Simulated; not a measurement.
# N4Be4Ca2, r2SCAN: a self-consistent calculation at fixed positions

Program: an electronic-structure code (development build), plane waves with its own PAW datasets. The cell is strained, with displaced atoms. It was generated, and needn't be a real material.

## Input

Lengths are in Å, energies in eV and positions fractional. Keys for the starting density, mixing and convergence are left out.

```yaml
crystal:
  lattice:
    - [-2.815615, 2.793506, 3.485685]
    - [2.653626, -2.658377, 3.245497]
    - [2.798195, 2.640958, -3.376448]
  atoms:
    - { symbol: "N", position: [0.328503, 0.82619, 0.156537] }
    - { symbol: "N", position: [0.836438, 0.671972, 0.497343] }
    - { symbol: "N", position: [0.666593, 0.169548, 0.826839] }
    - { symbol: "N", position: [0.169568, 0.329933, 0.505232] }
    - { symbol: Be, position: [0.893215, 0.385852, 0.272511] }
    - { symbol: Be, position: [0.377953, 0.11302, 0.497569] }
    - { symbol: Be, position: [0.118441, 0.619616, 0.741399] }
    - { symbol: Be, position: [0.618382, 0.879942, 0.500789] }
    - { symbol: Ca, position: [0.254763, 0.252755, 0.99532] }
    - { symbol: Ca, position: [0.737682, 0.744092, 0.984322] }
kpoints:
  mp_grid: { grid: [4, 4, 5], shift: [0.0, 0.0, 0.5] }
magnetization:
  spin_polarized: false
scf:
  occupations: { method: fermi_dirac }
  lower_state_search: "off"
hamiltonian:
  pseudopotentials: { kind: paw }
  xc: r2scan
basis:
  ecutwfc: 500
```

## Result

- Free energy: -5568.0458 eV per cell, -556.8046 eV per atom (its zero depends on the PAW datasets)
- Energy extrapolated to zero smearing: -5568.0458 eV per cell
- Valence electrons: 48
- k-points at the start of the run: 42
- Spin: not polarised

Electrons near each atom are the smooth valence density's integral over a sphere (radii in Å: N 1.02, Be 1.31, Ca 1.40). The spheres may overlap, only waves up to 11 Å⁻¹ are summed, and the values aren't ionic charges.

| Atom | Electrons |
|---|---|
| N 1 | 5.19 |
| N 2 | 5.18 |
| N 3 | 5.19 |
| N 4 | 5.20 |
| Be 5 | 4.24 |
| Be 6 | 4.38 |
| Be 7 | 4.42 |
| Be 8 | 4.32 |
| Ca 9 | 8.60 |
| Ca 10 | 8.59 |

Long-wave Fourier components of the smooth valence density, as the integral over the cell of the density times exp(-iG·r), in electrons:

| h k l | d, Å | Re | Im |
|---|---|---|---|
| 1 0 -1 | 4.335 | -0.42 | -0.12 |
| 1 0 0 | 4.309 | -0.59 | -0.25 |
| 0 1 -1 | 4.144 | -0.45 | 0.20 |
| 0 1 0 | 4.136 | -0.41 | 0.14 |
| 1 -1 0 | 3.856 | 7.56 | 0.15 |
| 0 0 1 | 3.837 | 7.39 | 1.17 |
| 1 1 -1 | 3.361 | 6.37 | 0.08 |
| 1 -1 -1 | 2.724 | 3.77 | -0.32 |
| 1 -1 1 | 2.716 | 3.67 | 0.68 |
| 2 0 -1 | 2.615 | -14.1 | 0.23 |
| 1 1 -2 | 2.535 | -13.6 | 0.72 |
| 1 1 0 | 2.521 | -13.2 | -0.07 |
| 0 2 -1 | 2.459 | -12.6 | 0.53 |
| 2 -1 -1 | 2.339 | -8.02 | 0.24 |

This state isn't known to be the ground state.
